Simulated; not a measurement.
# Ca3V2F8, a composed functional: a self-consistent calculation at fixed positions

Program: an electronic-structure code (development build), plane waves with its own PAW datasets. The cell is a known structure type with other elements put in, at an estimated volume. It was generated, and needn't be a real material.

## Input

Lengths are in Å, energies in eV and positions fractional. Keys for the starting density, mixing and convergence are left out.

```yaml
crystal:
  lattice:
    - [0.0, 5.752399, 0.0]
    - [5.120263, -2.876199, 0.0]
    - [-1.727024, 2.876199, -6.674295]
  atoms:
    - { symbol: Ca, position: [0.0, 0.0, 0.0] }
    - { symbol: Ca, position: [0.7997, 0.1992, 0.5998] }
    - { symbol: Ca, position: [0.2003, 0.8008, 0.4002] }
    - { symbol: V, position: [0.5926, 0.4032, 0.218] }
    - { symbol: V, position: [0.4074, 0.5968, 0.782] }
    - { symbol: F, position: [0.734, 0.761, 0.293] }
    - { symbol: F, position: [0.266, 0.239, 0.707] }
    - { symbol: F, position: [0.674, 0.306, 0.958] }
    - { symbol: F, position: [0.326, 0.694, 0.042] }
    - { symbol: F, position: [0.7867, 0.7296, 0.6942] }
    - { symbol: F, position: [0.7513, 0.2704, 0.3058] }
    - { symbol: F, position: [0.2133, 0.2704, 0.3058] }
    - { symbol: F, position: [0.2487, 0.7296, 0.6942] }
kpoints:
  mp_grid: { grid: [4, 4, 3], shift: [0.5, 0.5, 0.0] }
magnetization:
  spin_polarized: false
scf:
  occupations: { method: gaussian, width: 0.0151 }
  lower_state_search: "off"
hamiltonian:
  pseudopotentials: { kind: paw }
  xc: { exchange: r2scan, correlation: pbesol }
basis:
  ecutwfc: 500
```

## Result

- Free energy: -17814.0668 eV per cell, -1370.3128 eV per atom (its zero depends on the PAW datasets)
- Energy extrapolated to zero smearing: -17814.0645 eV per cell
- Valence electrons: 112
- k-points at the start of the run: 24
- Spin: not polarised

Electrons near each atom are the smooth valence density's integral over a sphere (radii in Å: Ca 1.40, V 1.40, F 0.96). The spheres may overlap, only waves up to 11 Å⁻¹ are summed, and the values aren't ionic charges.

| Atom | Electrons |
|---|---|
| Ca 1 | 8.30 |
| Ca 2 | 8.36 |
| Ca 3 | 8.36 |
| V 4 | 13.88 |
| V 5 | 13.88 |
| F 6 | 6.82 |
| F 7 | 6.82 |
| F 8 | 6.83 |
| F 9 | 6.83 |
| F 10 | 6.80 |
| F 11 | 6.80 |
| F 12 | 6.80 |
| F 13 | 6.80 |

Long-wave Fourier components of the smooth valence density, as its integral over the cell times exp(-iG·r), in electrons:

| h k l | d, Å | Re | Im |
|---|---|---|---|
| 0 0 1 | 6.674 | -0.48 | 0.00 |
| 0 1 0 | 4.957 | -12.1 | 0.00 |
| 1 0 0 | 4.867 | -9.85 | 0.00 |
| 1 -1 1 | 4.867 | -9.85 | 0.00 |
| 0 1 -1 | 4.564 | 8.73 | 0.00 |
| 1 0 1 | 4.481 | 6.41 | 0.00 |
| 1 -1 0 | 4.481 | 6.41 | 0.00 |
| 0 1 1 | 3.574 | -14.4 | 0.00 |
| 1 0 -1 | 3.546 | -17.7 | 0.00 |
| 1 -1 2 | 3.546 | -17.7 | 0.00 |
| 0 0 2 | 3.337 | -24.4 | 0.00 |
| 0 1 -2 | 3.159 | 18.6 | 0.00 |
| 1 0 2 | 3.127 | 17.8 | 0.00 |
| 1 -1 -1 | 3.127 | 17.8 | 0.00 |

This state isn't known to be the ground state.
